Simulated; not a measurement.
# Ga4C2, a composed functional: a self-consistent calculation at fixed positions

Program: an electronic-structure code (development build), plane waves with its own PAW datasets. The cell is a known structure type with other elements put in, at an estimated volume. It was generated, and needn't be a real material.

## Input

Lengths are in Å, energies in eV and positions fractional. Keys for the starting density, mixing and convergence are left out.

```yaml
crystal:
  lattice:
    - [3.326248, 0.0, 0.0]
    - [0.0, 5.105513, 0.0]
    - [0.0, 0.0, 5.018479]
  atoms:
    - { symbol: Ga, position: [0.0, 0.347, 0.258] }
    - { symbol: Ga, position: [0.5, 0.153, 0.758] }
    - { symbol: Ga, position: [0.0, 0.653, 0.742] }
    - { symbol: Ga, position: [0.5, 0.847, 0.242] }
    - { symbol: C, position: [0.0, 0.0, 0.0] }
    - { symbol: C, position: [0.5, 0.5, 0.5] }
kpoints:
  mp_grid: { grid: [4, 2, 2], shift: [0, 0, 0] }
magnetization:
  spin_polarized: false
scf:
  occupations: { method: fermi_dirac, width: 0.0568 }
hamiltonian:
  pseudopotentials: { kind: paw }
  xc:
    exchange: hjs_pbesol
    correlation: pbesol
    exx: { coeff: 0.183, omega: 0.293 }
basis:
  ecutwfc: 420
```

## Result

The hybrid ran on the mesh above. Its free energy and density were then corrected to a 5×4×4 mesh, by adding the change that a PBEsol run showed between the two meshes.

- Free energy: -15497.0378 eV per cell, -2582.8396 eV per atom (its zero depends on the PAW datasets)
- Valence electrons: 60
- k-points at the start of the run: 12
- Spin: not polarised

Electrons near each atom are the smooth valence density's integral over a sphere (radii in Å: Ga 1.40, C 1.06). The spheres may overlap, only waves up to 11 Å⁻¹ are summed, and the values aren't ionic charges.

| Atom | Electrons |
|---|---|
| Ga 1 | 12.12 |
| Ga 2 | 12.12 |
| Ga 3 | 12.12 |
| Ga 4 | 12.12 |
| C 5 | 3.69 |
| C 6 | 3.69 |

Long-wave Fourier components of the smooth valence density, as its integral over the cell times exp(-iG·r), in electrons:

| h k l | d, Å | Re | Im |
|---|---|---|---|
| 0 1 1 | 3.579 | 6.61 | 0.00 |
| 0 1 -1 | 3.579 | 6.61 | 0.00 |
| 1 1 0 | 2.787 | -15.6 | 0.00 |
| 1 -1 0 | 2.787 | -15.6 | 0.00 |
| 1 0 1 | 2.772 | 2.69 | 0.00 |
| 1 0 -1 | 2.772 | 2.69 | 0.00 |
| 0 2 0 | 2.553 | -7.34 | 0.00 |
| 0 0 2 | 2.509 | -28.6 | 0.00 |
| 1 1 1 | 2.437 | -26.2 | 0.00 |
| 1 1 -1 | 2.437 | 26.2 | 0.00 |
| 1 -1 1 | 2.437 | 26.2 | 0.00 |
| 1 -1 -1 | 2.437 | -26.2 | 0.00 |
| 0 2 1 | 2.275 | 28.7 | 0.00 |
| 0 2 -1 | 2.275 | -28.7 | 0.00 |

This state isn't known to be the ground state.
